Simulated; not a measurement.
# Se3Rh3Er3, a composed functional +U: a self-consistent calculation at fixed positions

Program: an electronic-structure code (development build), plane waves with its own PAW datasets. The cell is a known structure type with other elements put in, at an estimated volume. It was generated, and needn't be a real material.

## Input

Lengths are in Å, energies in eV and positions fractional. Keys for the starting density, mixing and convergence are left out.

```yaml
crystal:
  lattice:
    - [7.45628, 0.0, 0.0]
    - [-3.72814, 6.457329, 0.0]
    - [0.0, 0.0, 3.683697]
  atoms:
    - { symbol: Se, position: [0.2642, 0.0, 0.5] }
    - { symbol: Se, position: [0.7358, 0.7358, 0.5] }
    - { symbol: Se, position: [0.0, 0.2642, 0.5] }
    - { symbol: Rh, position: [0.6667, 0.3333, 0.5] }
    - { symbol: Rh, position: [0.3333, 0.6667, 0.5] }
    - { symbol: Er, position: [0.59722, 0.0, 0.0] }
    - { symbol: Er, position: [0.40278, 0.40278, 0.0] }
    - { symbol: Er, position: [0.0, 0.59722, 0.0] }
    - { symbol: Rh, position: [0.0, 0.0, 0.0] }
kpoints:
  mp_grid: { grid: [3, 3, 5], shift: [0.0, 0.0, 0.0] }
magnetization:
  spin_polarized: false
scf:
  occupations: { method: gaussian, width: 0.0291 }
hamiltonian:
  pseudopotentials: { kind: paw }
  xc:
    exchange: { pbe: { weight: 1.0, kappa: 0.624, mu: 0.2562 } }
    correlation: pbe
  hubbard:
    projectors: all-electron-ortho-atomic
    sites:
      - { species: Er, l: f, u_eff: 6.9 }
      - { species: Rh, l: d, u_eff: 2.77 }
total_charge: 1
basis:
  ecutwfc: 420
```

## Result

- Free energy: -72106.3855 eV per cell, -8011.8206 eV per atom (its zero depends on the PAW datasets)
- Energy extrapolated to zero smearing: -72106.3833 eV per cell
- Valence electrons: 164
- k-points at the start of the run: 23 (the crystal's symmetry wasn't imposed)
- Spin: not polarised

Electrons near each atom are the smooth valence density's integral over a sphere (radii in Å: Se 1.40, Rh 1.40, Er 1.40). The spheres may overlap, only waves up to 11 Å⁻¹ are summed, and the values aren't ionic charges.

| Atom | Electrons |
|---|---|
| Se 1 | 14.97 |
| Se 2 | 14.97 |
| Se 3 | 14.97 |
| Rh 4 | 16.26 |
| Rh 5 | 16.26 |
| Er 6 | 20.12 |
| Er 7 | 20.12 |
| Er 8 | 20.12 |
| Rh 9 | 16.16 |

Eigenvalues of the Hubbard occupation matrices (for one spin):

- Rh 4 4d: 0.83 0.84 0.85 0.90 0.90
- Rh 5 4d: 0.83 0.84 0.85 0.90 0.90
- Er 6 4f: 0.00 0.98 0.99 0.99 0.99 0.99 1.00
- Er 7 4f: 0.00 0.98 0.99 0.99 0.99 0.99 1.00
- Er 8 4f: 0.00 0.98 0.99 0.99 0.99 0.99 1.00
- Rh 9 4d: 0.67 0.67 0.93 0.93 0.97

Long-wave Fourier components of the smooth valence density, as its integral over the cell times exp(-iG·r), in electrons:

| h k l | d, Å | Re | Im |
|---|---|---|---|
| 0 1 0 | 6.457 | -0.74 | 0.00 |
| 1 0 0 | 6.457 | -0.74 | 0.00 |
| 1 -1 0 | 6.457 | -0.76 | 0.00 |
| 1 1 0 | 3.728 | 2.09 | 7.93 |
| 1 -2 0 | 3.728 | 2.09 | 7.93 |
| 2 -1 0 | 3.728 | 2.09 | -7.93 |
| 0 0 1 | 3.684 | 0.24 | 0.00 |
| 0 2 0 | 3.229 | 14.6 | 0.00 |
| 2 0 0 | 3.229 | 14.6 | 0.00 |
| 2 -2 0 | 3.229 | 14.7 | 0.00 |
| 0 1 1 | 3.200 | 3.72 | 0.00 |
| 0 1 -1 | 3.200 | 3.73 | 0.00 |
| 1 0 1 | 3.200 | 3.73 | 0.00 |
| 1 0 -1 | 3.200 | 3.72 | 0.00 |

This state isn't known to be the ground state.
